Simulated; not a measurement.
# F11Au2O4, PBE: a self-consistent calculation at fixed positions

Program: an electronic-structure code (development build), plane waves with its own PAW datasets. The cell is a crystal's, with a point defect. It was generated, and needn't be a real material.

## Input

Lengths are in Å, energies in eV and positions fractional. Keys for the starting density, mixing and convergence are left out.

```yaml
crystal:
  lattice:
    - [5.108523, 1.0287, -5.013418]
    - [-1.076923, 4.977206, -0.000491]
    - [4.977185, -1.06319, 4.998171]
  atoms:
    - { symbol: F, position: [0.200291, 0.78684, 0.873601] }
    - { symbol: F, position: [0.706922, 0.758132, 0.373791] }
    - { symbol: F, position: [0.298478, 0.237586, 0.616809] }
    - { symbol: F, position: [0.068187, 0.981659, 0.271773] }
    - { symbol: F, position: [0.536278, 0.937883, 0.755483] }
    - { symbol: F, position: [0.473218, 0.059952, 0.252742] }
    - { symbol: F, position: [0.946815, 0.054044, 0.730971] }
    - { symbol: Au, position: [0.006432, 0.994481, 0.989175] }
    - { symbol: Au, position: [0.487827, 0.996631, 0.522144] }
    - { symbol: O, position: [0.499284, 0.409106, 0.028569] }
    - { symbol: O, position: [0.017318, 0.40994, 0.543151] }
    - { symbol: O, position: [0.985712, 0.575013, 0.44808] }
    - { symbol: O, position: [0.50051, 0.600271, 0.962484] }
    - { symbol: F, position: [0.158421, 0.352994, 0.071793] }
    - { symbol: F, position: [0.655686, 0.341977, 0.568241] }
    - { symbol: F, position: [0.326255, 0.699559, 0.433304] }
    - { symbol: F, position: [0.826146, 0.685067, 0.950994] }
kpoints:
  mp_grid: { grid: [3, 4, 3], shift: [0.5, 0.0, 0.0] }
magnetization:
  spin_polarized: false
scf:
  occupations: { method: fermi_dirac, width: 0.044 }
  lower_state_search: "off"
hamiltonian:
  pseudopotentials: { kind: paw }
  xc: pbe
basis:
  ecutwfc: 420
```

## Result

- Free energy: -37427.5522 eV per cell, -2201.6207 eV per atom (its zero depends on the PAW datasets)
- Energy extrapolated to zero smearing: -37427.4763 eV per cell
- Valence electrons: 139
- k-points at the start of the run: 19
- Spin: not polarised

Electrons near each atom are the smooth valence density's integral over a sphere (radii in Å: F 0.96, Au 1.40, O 0.95). The spheres may overlap, only waves up to 11 Å⁻¹ are summed, and the values aren't ionic charges.

| Atom | Electrons |
|---|---|
| F 1 | 6.68 |
| F 2 | 6.54 |
| F 3 | 6.68 |
| F 4 | 6.55 |
| F 5 | 6.73 |
| F 6 | 6.58 |
| F 7 | 6.59 |
| Au 8 | 18.08 |
| Au 9 | 18.61 |
| O 10 | 5.81 |
| O 11 | 5.66 |
| O 12 | 5.66 |
| O 13 | 5.80 |
| F 14 | 6.56 |
| F 15 | 6.57 |
| F 16 | 6.67 |
| F 17 | 6.59 |

Long-wave Fourier components of the smooth valence density, as its integral over the cell times exp(-iG·r), in electrons:

| h k l | d, Å | Re | Im |
|---|---|---|---|
| 1 0 0 | 7.230 | -2.56 | -8.67 |
| 0 0 1 | 6.819 | -6.07 | 7.07 |
| 1 0 -1 | 5.005 | 27.4 | -1.60 |
| 1 0 1 | 4.917 | 22.1 | -3.22 |
| 0 1 0 | 4.868 | 27.6 | 7.06 |
| 0 1 -1 | 4.661 | -4.89 | 1.85 |
| 1 -1 0 | 4.066 | 5.60 | -3.93 |
| 1 1 0 | 4.010 | -6.73 | -3.08 |
| 1 -1 1 | 3.921 | 37.3 | -4.18 |
| 1 1 -1 | 3.914 | 31.3 | -1.83 |
| 2 0 0 | 3.615 | 37.1 | -5.04 |
| 0 1 1 | 3.505 | 1.63 | 9.17 |
| 0 0 2 | 3.409 | 33.3 | 4.46 |
| 0 1 -2 | 3.281 | 18.7 | 0.75 |

This state isn't known to be the ground state.
